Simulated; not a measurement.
# Ho4Ir8, PBE: a self-consistent calculation at fixed positions

Program: an electronic-structure code (development build), plane waves with its own PAW datasets. The cell matches entry 1523599 of the Crystallography Open Database, at 1.012 times its volume per atom.

## Input

Lengths are in Å, energies in eV and positions fractional. Keys for the starting density, mixing and convergence are left out.

```yaml
crystal:
  lattice:
    - [3.76576788, 3.76576788, 7.53153576]
    - [-3.76576788, 3.76576788, 0.0]
    - [3.76576788, 3.76576788, 0.0]
  atoms:
    - { symbol: Ho, position: [0.0, 0.0, 0.0], spin: 4.0 }
    - { symbol: Ho, position: [0.5, 0.5, 0.0], spin: 4.0 }
    - { symbol: Ho, position: [0.25, 0.0, 0.25], spin: 4.0 }
    - { symbol: Ho, position: [0.75, 0.5, 0.25], spin: 4.0 }
    - { symbol: Ir, position: [0.125, 0.5, 0.625], spin: 1.0 }
    - { symbol: Ir, position: [0.625, 0.0, 0.625], spin: 1.0 }
    - { symbol: Ir, position: [0.375, 0.75, 0.625], spin: 1.0 }
    - { symbol: Ir, position: [0.875, 0.25, 0.625], spin: 1.0 }
    - { symbol: Ir, position: [0.125, 0.5, 0.125], spin: 1.0 }
    - { symbol: Ir, position: [0.625, 0.0, 0.125], spin: 1.0 }
    - { symbol: Ir, position: [0.375, 0.25, 0.625], spin: 1.0 }
    - { symbol: Ir, position: [0.875, 0.75, 0.625], spin: 1.0 }
kpoints:
  mp_grid: { grid: [3, 4, 4], shift: [0.5, 0.0, 0.5] }
magnetization:
  spin_polarized: true
scf:
  occupations: { method: fermi_dirac, width: 0.0107 }
hamiltonian:
  pseudopotentials: { kind: paw }
  xc: pbe
basis:
  ecutwfc: 420
```

## Result

- Free energy: -140768.2739 eV per cell, -11730.6895 eV per atom (its zero depends on the PAW datasets)
- Energy extrapolated to zero smearing: -140768.2698 eV per cell
- Valence electrons: 220
- k-points at the start of the run: 24 (the crystal's symmetry wasn't imposed)
- Spin: collinear

Electrons near each atom are the smooth valence density's integral over a sphere (radii in Å: Ho 1.40, Ir 1.40). The spheres may overlap, only waves up to 11 Å⁻¹ are summed, and the values aren't ionic charges. The spin moments are the program's own, from other spheres that don't overlap.

| Atom | Electrons | Spin moment, μB |
|---|---|---|
| Ho 1 | 18.95 | 3.72 |
| Ho 2 | 18.95 | 3.72 |
| Ho 3 | 18.95 | 3.72 |
| Ho 4 | 18.95 | 3.72 |
| Ir 5 | 16.16 | 0.04 |
| Ir 6 | 16.16 | 0.04 |
| Ir 7 | 16.17 | 0.05 |
| Ir 8 | 16.17 | 0.05 |
| Ir 9 | 16.16 | 0.05 |
| Ir 10 | 16.16 | 0.05 |
| Ir 11 | 16.16 | 0.06 |
| Ir 12 | 16.16 | 0.05 |

Long-wave Fourier components of the smooth valence density, as its integral over the cell times exp(-iG·r), in electrons:

| h k l | d, Å | Re | Im |
|---|---|---|---|
| 0 0 1 | 4.348 | -3.80 | 3.80 |
| 1 1 0 | 4.348 | -3.80 | 3.80 |
| 1 -1 0 | 4.348 | -3.80 | 3.80 |
| 2 0 1 | 4.348 | -3.80 | -3.81 |
| 3 1 1 | 2.663 | 49.0 | 0.00 |
| 3 -1 1 | 2.663 | 49.0 | 0.00 |
| 0 2 0 | 2.663 | 49.0 | 0.00 |
| 1 1 -1 | 2.663 | 49.0 | 0.00 |
| 1 -1 -1 | 2.663 | 49.0 | 0.00 |
| 2 0 2 | 2.663 | 49.0 | 0.00 |
| 0 2 1 | 2.271 | 41.3 | -41.3 |
| 0 2 -1 | 2.271 | 41.4 | 41.3 |
| 1 1 2 | 2.271 | 41.3 | 41.4 |
| 1 -1 2 | 2.271 | 41.3 | 41.3 |

This state isn't known to be the ground state. An open f shell has many self-consistent states, and a run often ends in a higher one.
